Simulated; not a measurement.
# Er2Ge2Ti2, PBE: a self-consistent calculation at fixed positions

Program: an electronic-structure code (development build), plane waves with its own PAW datasets. The cell is a known structure type with other elements put in, then strained and with its atoms displaced. It was generated, and needn't be a real material.

## Input

Lengths are in Å, energies in eV and positions fractional. Keys for the starting density, mixing and convergence are left out.

```yaml
crystal:
  lattice:
    - [4.065565, 0.017095, 0.001196]
    - [0.017095, 4.125, 0.010624]
    - [0.002253, 0.020023, 7.581182]
  atoms:
    - { symbol: Er, position: [0.268042, 0.255881, 0.64498] }
    - { symbol: Er, position: [0.783226, 0.774926, 0.346476] }
    - { symbol: Ge, position: [0.242381, 0.221181, 0.241077] }
    - { symbol: Ge, position: [0.728646, 0.753152, 0.758797] }
    - { symbol: Ti, position: [0.75897, 0.290278, 0.003579] }
    - { symbol: Ti, position: [0.177942, 0.771504, 0.00356] }
kpoints:
  mp_grid: { grid: [5, 5, 3], shift: [0.0, 0.5, 0.5] }
magnetization:
  spin_polarized: false
scf:
  occupations: { method: fermi_dirac }
  lower_state_search: "off"
hamiltonian:
  pseudopotentials: { kind: paw }
  xc: pbe
basis:
  ecutwfc: 420
```

## Result

- Free energy: -37764.5930 eV per cell, -6294.0988 eV per atom (its zero depends on the PAW datasets)
- Energy extrapolated to zero smearing: -37763.9761 eV per cell
- Valence electrons: 96
- k-points at the start of the run: 38
- Spin: not polarised

Electrons near each atom are the smooth valence density's integral over a sphere (radii in Å: Er 1.40, Ge 1.40, Ti 1.40). The spheres may overlap, only waves up to 11 Å⁻¹ are summed, and the values aren't ionic charges.

| Atom | Electrons |
|---|---|
| Er 1 | 20.01 |
| Er 2 | 20.05 |
| Ge 3 | 13.18 |
| Ge 4 | 13.13 |
| Ti 5 | 10.90 |
| Ti 6 | 10.95 |

Long-wave Fourier components of the smooth valence density, as its integral over the cell times exp(-iG·r), in electrons:

| h k l | d, Å | Re | Im |
|---|---|---|---|
| 0 0 1 | 7.581 | -0.59 | -1.14 |
| 0 1 0 | 4.125 | 3.31 | 0.20 |
| 1 0 0 | 4.066 | 5.11 | 0.56 |
| 0 0 2 | 3.791 | -14.7 | -1.33 |
| 0 1 1 | 3.631 | 2.78 | -3.28 |
| 0 1 -1 | 3.615 | -6.64 | 5.29 |
| 1 0 1 | 3.584 | 7.75 | -4.59 |
| 1 0 -1 | 3.582 | -1.12 | 7.91 |
| 1 1 0 | 2.908 | -32.8 | 3.99 |
| 1 -1 0 | 2.884 | 34.4 | -6.90 |
| 0 1 2 | 2.798 | -31.5 | 0.99 |
| 0 1 -2 | 2.784 | 24.9 | -3.69 |
| 1 0 2 | 2.773 | -24.3 | 3.32 |
| 1 0 -2 | 2.772 | 31.4 | -4.45 |

This state isn't known to be the ground state.
